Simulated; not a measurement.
# GdO6H6, PBE: a self-consistent calculation at fixed positions

Program: an electronic-structure code (development build), plane waves with its own PAW datasets. The system is an isolated atom, molecule or cluster in a periodic box.

## Input

Lengths are in Å, energies in eV and positions fractional. Keys for the starting density, mixing and convergence are left out.

```yaml
crystal:
  lattice:
    - [17.067328, 0.0, 0.0]
    - [0.0, 16.080465, 0.0]
    - [0.0, 0.0, 17.027706]
  atoms:
    - { symbol: Gd, position: [0.503776577, 0.477257583, 0.48433772], spin: 7 }
    - { symbol: O, position: [0.487401465, 0.404236244, 0.633591113] }
    - { symbol: H, position: [0.449529251, 0.435495317, 0.664160323] }
    - { symbol: O, position: [0.624037262, 0.565403883, 0.547659883] }
    - { symbol: H, position: [0.610035022, 0.627367066, 0.568204044] }
    - { symbol: O, position: [0.523732587, 0.547948167, 0.34381771] }
    - { symbol: H, position: [0.494807214, 0.60048175, 0.335839677] }
    - { symbol: O, position: [0.386703129, 0.386597598, 0.429977614] }
    - { symbol: H, position: [0.335060038, 0.410255612, 0.433143322] }
    - { symbol: O, position: [0.400931017, 0.598411814, 0.524424171] }
    - { symbol: H, position: [0.42329937, 0.644377238, 0.552936958] }
    - { symbol: O, position: [0.606353757, 0.355622762, 0.446635761] }
    - { symbol: H, position: [0.664939962, 0.369739862, 0.45823985] }
kpoints:
  mp_grid: { grid: [1, 1, 1], shift: [0.0, 0.0, 0.0] }
magnetization:
  spin_polarized: true
scf:
  occupations: { method: fermi_dirac }
hamiltonian:
  pseudopotentials: { kind: paw }
  xc: pbe
basis:
  ecutwfc: 420
```

## Result

- Free energy: -12825.2299 eV per cell, -986.5561 eV per atom (its zero depends on the PAW datasets)
- Energy extrapolated to zero smearing: -12825.0617 eV per cell
- Valence electrons: 60
- k-points at the start of the run: 1
- Spin: collinear
- Total spin moment of the cell: about 4.0 μB

Electrons near each atom are the smooth valence density's integral over a sphere (radii in Å: Gd 1.40, O 0.95, H 0.66). The spheres may overlap, only waves up to 11 Å⁻¹ are summed, and the values aren't ionic charges. The spin moments are the program's own, from other spheres that don't overlap.

| Atom | Electrons | Spin moment, μB |
|---|---|---|
| Gd 1 | 15.29 | 6.91 |
| O 2 | 5.59 | -0.19 |
| H 3 | 1.05 | 0.00 |
| O 4 | 5.51 | -0.21 |
| H 5 | 0.80 | 0.00 |
| O 6 | 5.60 | -0.17 |
| H 7 | 1.00 | 0.00 |
| O 8 | 5.63 | -0.15 |
| H 9 | 1.07 | 0.00 |
| O 10 | 5.64 | -0.13 |
| H 11 | 1.07 | 0.00 |
| O 12 | 5.54 | -0.20 |
| H 13 | 0.87 | 0.00 |

Long-wave Fourier components of the smooth valence density, as its integral over the cell times exp(-iG·r), in electrons:

| h k l | d, Å | Re | Im |
|---|---|---|---|
| 1 0 0 | 17.067 | -52.1 | 1.22 |
| 0 0 1 | 17.028 | -51.9 | -4.08 |
| 0 1 0 | 16.081 | -50.7 | -6.61 |
| 1 0 1 | 12.054 | 44.6 | 2.42 |
| 1 0 -1 | 12.054 | 44.7 | -4.58 |
| 1 1 0 | 11.704 | 44.8 | 4.65 |
| 1 -1 0 | 11.704 | 44.4 | -6.62 |
| 0 1 1 | 11.691 | 43.1 | 9.19 |
| 0 1 -1 | 11.691 | 44.6 | 2.25 |
| 1 1 1 | 9.645 | -39.1 | -7.37 |
| 1 1 -1 | 9.645 | -38.6 | -0.74 |
| 1 -1 1 | 9.645 | -36.9 | 2.69 |
| 1 -1 -1 | 9.645 | -38.2 | 8.75 |
| 2 0 0 | 8.534 | 33.1 | -1.39 |

This state isn't known to be the ground state.
